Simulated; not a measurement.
# NC2H5, r2SCAN: a self-consistent calculation at fixed positions

Program: an electronic-structure code (development build), plane waves with its own PAW datasets. The system is an isolated atom, molecule or cluster in a periodic box.

## Input

Lengths are in Å, energies in eV and positions fractional. Keys for the starting density, mixing and convergence are left out.

```yaml
crystal:
  lattice:
    - [11.748104, 0.0, 0.0]
    - [0.0, 13.323418, 0.0]
    - [0.0, 0.0, 12.847697]
  atoms:
    - { symbol: "N", position: [0.464648425, 0.514199795, 0.460417615], spin: 0.333 }
    - { symbol: C, position: [0.521847891, 0.556550022, 0.554358312], spin: 0.333 }
    - { symbol: C, position: [0.446134701, 0.421999935, 0.448712215], spin: 0.333 }
    - { symbol: H, position: [0.467522382, 0.540961089, 0.617403115], spin: 0.0 }
    - { symbol: H, position: [0.597280533, 0.514815787, 0.565574997], spin: 0.0 }
    - { symbol: H, position: [0.536992933, 0.632336016, 0.54466193], spin: 0.0 }
    - { symbol: H, position: [0.402719467, 0.393043931, 0.382596885], spin: 0.0 }
    - { symbol: H, position: [0.466152235, 0.367663984, 0.513374949], spin: 0.0 }
kpoints:
  mp_grid: { grid: [1, 1, 1], shift: [0.0, 0.0, 0.0] }
magnetization:
  spin_polarized: true
scf:
  occupations: { method: gaussian, width: 0.013 }
hamiltonian:
  pseudopotentials: { kind: paw }
  xc: r2scan
basis:
  ecutwfc: 500
total_charge: 1
```

## Result

- Free energy: -960.0425 eV per cell, -120.0053 eV per atom (its zero depends on the PAW datasets)
- Energy extrapolated to zero smearing: -960.0425 eV per cell
- Valence electrons: 17
- k-points at the start of the run: 1
- Spin: collinear
- Total spin moment of the cell: about -1.0 μB

Electrons near each atom are the smooth valence density's integral over a sphere (radii in Å: N 1.02, C 1.06, H 0.66). The spheres may overlap, only waves up to 11 Å⁻¹ are summed, and the values aren't ionic charges. The spin moments are the program's own, from other spheres that don't overlap.

| Atom | Electrons | Spin moment, μB |
|---|---|---|
| N 1 | 5.20 | -0.38 |
| C 2 | 4.75 | -0.01 |
| C 3 | 4.76 | 0.02 |
| H 4 | 0.91 | -0.01 |
| H 5 | 0.91 | -0.01 |
| H 6 | 0.93 | -0.01 |
| H 7 | 0.87 | -0.03 |
| H 8 | 0.78 | -0.06 |

Long-wave Fourier components of the smooth valence density, as its integral over the cell times exp(-iG·r), in electrons:

| h k l | d, Å | Re | Im |
|---|---|---|---|
| 0 1 0 | 13.323 | -15.2 | -0.16 |
| 0 0 1 | 12.848 | -15.5 | -0.38 |
| 1 0 0 | 11.748 | -15.8 | -1.87 |
| 0 1 1 | 9.248 | 12.3 | 0.42 |
| 0 1 -1 | 9.248 | 15.3 | -0.19 |
| 1 1 0 | 8.812 | 12.9 | 1.64 |
| 1 -1 0 | 8.812 | 15.3 | 1.60 |
| 1 0 1 | 8.670 | 13.2 | 1.92 |
| 1 0 -1 | 8.670 | 15.6 | 1.39 |
| 1 1 1 | 7.267 | -9.36 | -1.42 |
| 1 1 -1 | 7.267 | -14.2 | -1.46 |
| 1 -1 1 | 7.267 | -14.2 | -1.90 |
| 1 -1 -1 | 7.267 | -13.6 | -0.98 |
| 0 2 0 | 6.662 | 10.6 | -0.10 |

This state isn't known to be the ground state.
